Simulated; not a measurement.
# Ba2Ti2O6, r2SCAN: a self-consistent calculation at fixed positions

Program: an electronic-structure code (development build), plane waves with its own PAW datasets. The cell matches entry 2100858 of the Crystallography Open Database, at 1.021 times its volume per atom.

## Input

Lengths are in Å, energies in eV and positions fractional. Keys for the starting density, mixing and convergence are left out.

```yaml
crystal:
  lattice:
    - [4.02750119, 4.02750119, 0.0]
    - [4.02750119, -4.02750119, 0.0]
    - [0.0, 0.0, 4.04582724]
  atoms:
    - { symbol: Ba, position: [0.0, 0.0, 0.0] }
    - { symbol: Ba, position: [0.5, 0.5, 0.0] }
    - { symbol: Ti, position: [0.0, 0.5, 0.482] }
    - { symbol: Ti, position: [0.5, 0.0, 0.482] }
    - { symbol: O, position: [0.0, 0.5, 0.016] }
    - { symbol: O, position: [0.5, 0.0, 0.016] }
    - { symbol: O, position: [0.25, 0.25, 0.515] }
    - { symbol: O, position: [0.75, 0.75, 0.515] }
    - { symbol: O, position: [0.25, 0.75, 0.515] }
    - { symbol: O, position: [0.75, 0.25, 0.515] }
kpoints:
  mp_grid: { grid: [3, 3, 5], shift: [0.5, 0.5, 0.0] }
magnetization:
  spin_polarized: true
scf:
  occupations: { method: fermi_dirac, width: 0.0374 }
hamiltonian:
  pseudopotentials: { kind: paw }
  xc: r2scan
total_charge: 2
basis:
  ecutwfc: 500
```

## Result

- Free energy: -20386.1114 eV per cell, -2038.6111 eV per atom (its zero depends on the PAW datasets)
- Energy extrapolated to zero smearing: -20386.0948 eV per cell
- Valence electrons: 78
- k-points at the start of the run: 9
- Spin: collinear
- Total spin moment of the cell: about 2.0 μB

Electrons near each atom are the smooth valence density's integral over a sphere (radii in Å: Ba 1.40, Ti 1.40, O 0.95). The spheres may overlap, only waves up to 11 Å⁻¹ are summed, and the values aren't ionic charges. The spin moments are the program's own, from other spheres that don't overlap.

| Atom | Electrons | Spin moment, μB |
|---|---|---|
| Ba 1 | 7.33 | 0.01 |
| Ba 2 | 7.33 | 0.01 |
| Ti 3 | 11.42 | -0.09 |
| Ti 4 | 11.42 | -0.09 |
| O 5 | 5.61 | 0.30 |
| O 6 | 5.61 | 0.30 |
| O 7 | 5.59 | 0.37 |
| O 8 | 5.59 | 0.37 |
| O 9 | 5.59 | 0.37 |
| O 10 | 5.59 | 0.37 |

Long-wave Fourier components of the smooth valence density, as its integral over the cell times exp(-iG·r), in electrons:

| h k l | d, Å | Re | Im |
|---|---|---|---|
| 0 0 1 | 4.046 | -16.7 | -1.08 |
| 1 1 0 | 4.027 | -16.8 | 0.00 |
| 1 -1 0 | 4.027 | -16.8 | 0.00 |
| 1 1 1 | 2.854 | 11.2 | 2.46 |
| 1 1 -1 | 2.854 | 11.2 | -2.46 |
| 1 -1 1 | 2.854 | 11.2 | 2.46 |
| 1 -1 -1 | 2.854 | 11.2 | -2.46 |
| 0 2 0 | 2.848 | 11.2 | 0.00 |
| 2 0 0 | 2.848 | 11.2 | 0.00 |
| 0 2 1 | 2.329 | 14.0 | -3.41 |
| 0 2 -1 | 2.329 | 14.0 | 3.41 |
| 2 0 1 | 2.329 | 14.0 | -3.41 |
| 2 0 -1 | 2.329 | 14.0 | 3.41 |
| 0 0 2 | 2.023 | 29.3 | -1.42 |

This state isn't known to be the ground state.
